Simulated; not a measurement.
# La6Si5BBr4, a composed functional: a self-consistent calculation at fixed positions

Program: an electronic-structure code (development build), plane waves with its own PAW datasets. The cell is a crystal's, with a point defect. It was generated, and needn't be a real material.

## Input

Lengths are in Å, energies in eV and positions fractional. Keys for the starting density, mixing and convergence are left out.

```yaml
crystal:
  lattice:
    - [-0.024687, 4.097142, 0.005369]
    - [9.16623, -2.101703, -0.018489]
    - [1.509296, -0.022046, -10.3993]
  atoms:
    - { symbol: La, position: [0.697898, 0.360387, 0.853578] }
    - { symbol: La, position: [0.320833, 0.649192, 0.164779] }
    - { symbol: Si, position: [0.127911, 0.202456, 0.714472] }
    - { symbol: B, position: [0.925804, 0.799758, 0.279839] }
    - { symbol: La, position: [0.466124, 0.930222, 0.822392] }
    - { symbol: La, position: [0.510154, 0.047272, 0.18443] }
    - { symbol: La, position: [0.366972, 0.769832, 0.486092] }
    - { symbol: La, position: [0.626162, 0.218197, 0.502238] }
    - { symbol: Si, position: [0.996097, 0.951747, 0.613236] }
    - { symbol: Si, position: [0.007034, 0.060955, 0.377563] }
    - { symbol: Br, position: [0.30977, 0.60063, 0.872602] }
    - { symbol: Br, position: [0.712341, 0.405094, 0.12384] }
    - { symbol: Si, position: [0.048095, 0.117496, 0.951103] }
    - { symbol: Si, position: [0.951228, 0.883344, 0.054407] }
    - { symbol: Br, position: [0.748466, 0.552637, 0.604692] }
    - { symbol: Br, position: [0.253146, 0.451586, 0.380339] }
kpoints:
  mp_grid: { grid: [5, 2, 2], shift: [0.5, 0.0, 0.0] }
magnetization:
  spin_polarized: false
scf:
  occupations: { method: gaussian, width: 0.0414 }
  lower_state_search: "off"
hamiltonian:
  pseudopotentials: { kind: paw }
  xc: { exchange: r2scan, correlation: pbesol }
basis:
  ecutwfc: 500
```

## Result

- Free energy: -52227.5069 eV per cell, -3264.2192 eV per atom (its zero depends on the PAW datasets)
- Energy extrapolated to zero smearing: -52227.5054 eV per cell
- Valence electrons: 117
- k-points at the start of the run: 12
- Spin: not polarised

Electrons near each atom are the smooth valence density's integral over a sphere (radii in Å: La 1.40, Si 1.40, B 1.15, Br 1.40). The spheres may overlap, only waves up to 11 Å⁻¹ are summed, and the values aren't ionic charges.

| Atom | Electrons |
|---|---|
| La 1 | 8.24 |
| La 2 | 8.26 |
| Si 3 | 3.40 |
| B 4 | 2.46 |
| La 5 | 8.26 |
| La 6 | 8.30 |
| La 7 | 8.20 |
| La 8 | 8.27 |
| Si 9 | 3.40 |
| Si 10 | 3.43 |
| Br 11 | 6.24 |
| Br 12 | 6.23 |
| Si 13 | 3.55 |
| Si 14 | 3.58 |
| Br 15 | 6.26 |
| Br 16 | 6.30 |

Long-wave Fourier components of the smooth valence density, as its integral over the cell times exp(-iG·r), in electrons:

| h k l | d, Å | Re | Im |
|---|---|---|---|
| 0 0 1 | 10.397 | -0.94 | -1.46 |
| 0 1 0 | 9.056 | 0.66 | 1.10 |
| 0 1 1 | 7.381 | 4.41 | 0.03 |
| 0 1 -1 | 6.385 | -5.23 | 0.42 |
| 0 0 2 | 5.198 | 1.27 | 1.90 |
| 0 1 2 | 4.821 | 1.77 | -2.22 |
| 0 2 0 | 4.528 | 5.24 | -0.03 |
| 0 2 1 | 4.392 | 3.21 | 2.31 |
| 0 1 -2 | 4.250 | -5.77 | -0.76 |
| 1 -1 0 | 4.006 | -16.5 | 0.02 |
| 1 0 0 | 3.986 | -15.9 | -1.17 |
| 0 2 -1 | 3.947 | 13.9 | 3.15 |
| 1 -1 -1 | 3.782 | -5.92 | -0.95 |
| 1 0 1 | 3.759 | -5.87 | 0.64 |

This state isn't known to be the ground state.
